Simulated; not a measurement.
# Co2Nb2Sn2, PBE: a self-consistent calculation at fixed positions

Program: an electronic-structure code (development build), plane waves with its own PAW datasets. The cell is strained, with displaced atoms. It was generated, and needn't be a real material.

## Input

Lengths are in Å, energies in eV and positions fractional. Keys for the starting density, mixing and convergence are left out.

```yaml
crystal:
  lattice:
    - [-3.057876, 6.120388, 3.024444]
    - [3.089202, -0.004075, 3.06392]
    - [3.104672, 3.093363, -0.019544]
  atoms:
    - { symbol: Co, position: [0.232491, 0.755043, 0.52594] }
    - { symbol: Co, position: [0.762504, 0.235504, 0.520014] }
    - { symbol: Nb, position: [0.990431, 0.975519, 0.998608] }
    - { symbol: Nb, position: [0.504619, 0.461682, 0.036174] }
    - { symbol: Sn, position: [0.123687, 0.375508, 0.219857] }
    - { symbol: Sn, position: [0.626348, 0.897622, 0.255082] }
kpoints:
  mp_grid: { grid: [3, 5, 5], shift: [0.0, 0.5, 0.0] }
magnetization:
  spin_polarized: false
scf:
  occupations: { method: fermi_dirac }
  lower_state_search: "off"
hamiltonian:
  pseudopotentials: { kind: paw }
  xc: pbe
basis:
  ecutwfc: 420
```

## Result

- Free energy: -31400.6442 eV per cell, -5233.4407 eV per atom (its zero depends on the PAW datasets)
- Energy extrapolated to zero smearing: -31400.5148 eV per cell
- Valence electrons: 88
- k-points at the start of the run: 38
- Spin: not polarised

Electrons near each atom are the smooth valence density's integral over a sphere (radii in Å: Co 1.39, Nb 1.40, Sn 1.40). The spheres may overlap, only waves up to 11 Å⁻¹ are summed, and the values aren't ionic charges.

| Atom | Electrons |
|---|---|
| Co 1 | 16.53 |
| Co 2 | 16.57 |
| Nb 3 | 11.32 |
| Nb 4 | 11.32 |
| Sn 5 | 12.80 |
| Sn 6 | 12.81 |

Long-wave Fourier components of the smooth valence density, as the integral over the cell of the density times exp(-iG·r), in electrons:

| h k l | d, Å | Re | Im |
|---|---|---|---|
| 1 0 0 | 7.051 | 3.15 | 1.20 |
| 1 0 1 | 3.735 | -0.09 | 1.47 |
| 0 1 1 | 3.728 | -4.77 | -0.97 |
| 0 1 0 | 3.709 | 2.75 | -1.68 |
| 0 0 1 | 3.580 | -9.75 | -16.3 |
| 1 -1 0 | 3.556 | -12.7 | 15.9 |
| 1 1 1 | 3.550 | -11.5 | 22.6 |
| 2 0 0 | 3.526 | -11.0 | -18.8 |
| 1 -1 -1 | 3.089 | 22.2 | 2.38 |
| 2 0 1 | 3.078 | 21.9 | -5.23 |
| 1 1 0 | 3.064 | 22.3 | 5.32 |
| 1 0 -1 | 2.833 | -1.64 | -2.60 |
| 2 -1 0 | 2.821 | -5.15 | 1.11 |
| 2 1 1 | 2.806 | -5.04 | 4.36 |

This state isn't known to be the ground state. Spin polarisation was switched off, and a magnetic state may lie much lower.
